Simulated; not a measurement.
# Ce2H2Ge2Rh2, r2SCAN +U: a self-consistent calculation at fixed positions

Program: an electronic-structure code (development build), plane waves with its own PAW datasets. The cell is a known structure type with other elements put in, at an estimated volume. It was generated, and needn't be a real material.

## Input

Lengths are in Å, energies in eV and positions fractional. Keys for the starting density, mixing and convergence are left out.

```yaml
crystal:
  lattice:
    - [4.10521345, 0.0, 0.0]
    - [0.0, 4.10521345, 0.0]
    - [0.0, 0.0, 7.85985783]
  atoms:
    - { symbol: Ce, position: [0.25, 0.25, 0.6709] }
    - { symbol: Ce, position: [0.75, 0.75, 0.3291] }
    - { symbol: H, position: [0.25, 0.75, 0.5] }
    - { symbol: H, position: [0.75, 0.25, 0.5] }
    - { symbol: Ge, position: [0.25, 0.25, 0.1643] }
    - { symbol: Ge, position: [0.75, 0.75, 0.8357] }
    - { symbol: Rh, position: [0.75, 0.25, 0.0] }
    - { symbol: Rh, position: [0.25, 0.75, 0.0] }
kpoints:
  mp_grid: { grid: [5, 5, 3], shift: [0.5, 0.5, 0.0] }
magnetization:
  spin_polarized: true
scf:
  occupations: { method: gaussian, width: 0.2585 }
hamiltonian:
  pseudopotentials: { kind: paw }
  xc: r2scan
  hubbard:
    projectors: all-electron-ortho-atomic
    sites:
      - { species: Ce, l: f, u_eff: 2.77 }
      - { species: Rh, l: d, u_eff: 2.83 }
basis:
  ecutwfc: 500
```

## Result

- Free energy: -34650.4321 eV per cell, -4331.3040 eV per atom (its zero depends on the PAW datasets)
- Energy extrapolated to zero smearing: -34650.3690 eV per cell
- Valence electrons: 88
- k-points at the start of the run: 12
- Spin: collinear
- Total spin moment of the cell: about 2.2 μB

Electrons near each atom are the smooth valence density's integral over a sphere (radii in Å: Ce 1.40, H 0.66, Ge 1.40, Rh 1.40). The spheres may overlap, only waves up to 11 Å⁻¹ are summed, and the values aren't ionic charges. The spin moments are the program's own, from other spheres that don't overlap.

| Atom | Electrons | Spin moment, μB |
|---|---|---|
| Ce 1 | 9.28 | 0.96 |
| Ce 2 | 9.28 | 0.96 |
| H 3 | 0.67 | 0.00 |
| H 4 | 0.67 | 0.00 |
| Ge 5 | 13.38 | 0.00 |
| Ge 6 | 13.38 | 0.00 |
| Rh 7 | 16.60 | 0.01 |
| Rh 8 | 16.60 | 0.01 |

Long-wave Fourier components of the smooth valence density, as its integral over the cell times exp(-iG·r), in electrons:

| h k l | d, Å | Re | Im |
|---|---|---|---|
| 0 0 1 | 7.860 | 33.5 | 0.00 |
| 0 0 2 | 3.930 | 9.80 | 0.00 |
| 0 1 1 | 3.639 | -7.83 | 0.00 |
| 0 1 -1 | 3.639 | 7.83 | 0.00 |
| 1 0 1 | 3.639 | -7.83 | 0.00 |
| 1 0 -1 | 3.639 | 7.83 | 0.00 |
| 1 1 0 | 2.903 | -5.16 | 0.00 |
| 1 -1 0 | 2.903 | 5.16 | 0.00 |
| 0 1 2 | 2.839 | -23.3 | 0.00 |
| 0 1 -2 | 2.839 | 23.3 | 0.00 |
| 1 0 2 | 2.839 | -23.3 | 0.00 |
| 1 0 -2 | 2.839 | 23.3 | 0.00 |
| 1 1 1 | 2.723 | 12.6 | 0.00 |
| 1 1 -1 | 2.723 | 12.6 | 0.00 |

This state isn't known to be the ground state. An open f shell has many self-consistent states, and a run often ends in a higher one.
